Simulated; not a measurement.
# Dy4InGe4Ni2, PBE: a self-consistent calculation at fixed positions

Program: an electronic-structure code (development build), plane waves with its own PAW datasets. The cell is strained, with displaced atoms. It was generated, and needn't be a real material.

## Input

Lengths are in Å, energies in eV and positions fractional. Keys for the starting density, mixing and convergence are left out.

```yaml
crystal:
  lattice:
    - [0.010451, 4.319862, 0.039261]
    - [7.719097, -2.140847, -0.117599]
    - [2.326223, -0.056322, -6.385975]
  atoms:
    - { symbol: Dy, position: [0.322592, 0.831672, 0.380947] }
    - { symbol: Dy, position: [0.56022, 0.180015, 0.621772] }
    - { symbol: Dy, position: [0.343268, 0.667907, 0.004766] }
    - { symbol: Dy, position: [0.677444, 0.313842, 0.082243] }
    - { symbol: In, position: [0.006333, 0.991762, 0.020146] }
    - { symbol: Ge, position: [0.216413, 0.432409, 0.740386] }
    - { symbol: Ge, position: [0.809364, 0.590133, 0.259284] }
    - { symbol: Ge, position: [0.001516, 0.161804, 0.338083] }
    - { symbol: Ge, position: [0.959335, 0.857888, 0.683154] }
    - { symbol: Ni, position: [0.176389, 0.417467, 0.391178] }
    - { symbol: Ni, position: [0.76772, 0.551802, 0.663209] }
kpoints:
  mp_grid: { grid: [4, 3, 3], shift: [0.0, 0.5, 0.0] }
magnetization:
  spin_polarized: false
scf:
  occupations: { method: fermi_dirac }
  lower_state_search: "off"
hamiltonian:
  pseudopotentials: { kind: paw }
  xc: pbe
basis:
  ecutwfc: 420
```

## Result

- Free energy: -76869.5718 eV per cell, -6988.1429 eV per atom (its zero depends on the PAW datasets)
- Energy extrapolated to zero smearing: -76868.1087 eV per cell
- Valence electrons: 185
- k-points at the start of the run: 19
- Spin: not polarised

Electrons near each atom are the smooth valence density's integral over a sphere (radii in Å: Dy 1.40, In 1.40, Ge 1.40, Ni 1.38). The spheres may overlap, only waves up to 11 Å⁻¹ are summed, and the values aren't ionic charges.

| Atom | Electrons |
|---|---|
| Dy 1 | 18.00 |
| Dy 2 | 17.96 |
| Dy 3 | 18.11 |
| Dy 4 | 18.16 |
| In 5 | 11.56 |
| Ge 6 | 13.19 |
| Ge 7 | 13.28 |
| Ge 8 | 13.46 |
| Ge 9 | 13.07 |
| Ni 10 | 18.06 |
| Ni 11 | 17.80 |

Long-wave Fourier components of the smooth valence density, as its integral over the cell times exp(-iG·r), in electrons:

| h k l | d, Å | Re | Im |
|---|---|---|---|
| 0 1 0 | 7.224 | -26.6 | -3.25 |
| 0 0 1 | 6.355 | -16.6 | -5.95 |
| 0 1 1 | 5.925 | -3.19 | 5.12 |
| 1 0 0 | 4.151 | 10.8 | -3.73 |
| 1 -1 0 | 4.126 | -10.1 | -7.03 |
| 0 1 -1 | 4.105 | 2.08 | 8.50 |
| 0 2 1 | 3.765 | -3.37 | 4.83 |
| 1 -1 -1 | 3.666 | -12.4 | -7.56 |
| 1 0 1 | 3.616 | -16.1 | -0.63 |
| 0 2 0 | 3.612 | -1.26 | 3.10 |
| 0 1 2 | 3.384 | 3.91 | 3.78 |
| 1 0 -1 | 3.349 | 2.59 | 12.5 |
| 1 -1 1 | 3.286 | 17.5 | 14.8 |
| 1 1 0 | 3.233 | 18.9 | -0.08 |

This state isn't known to be the ground state.
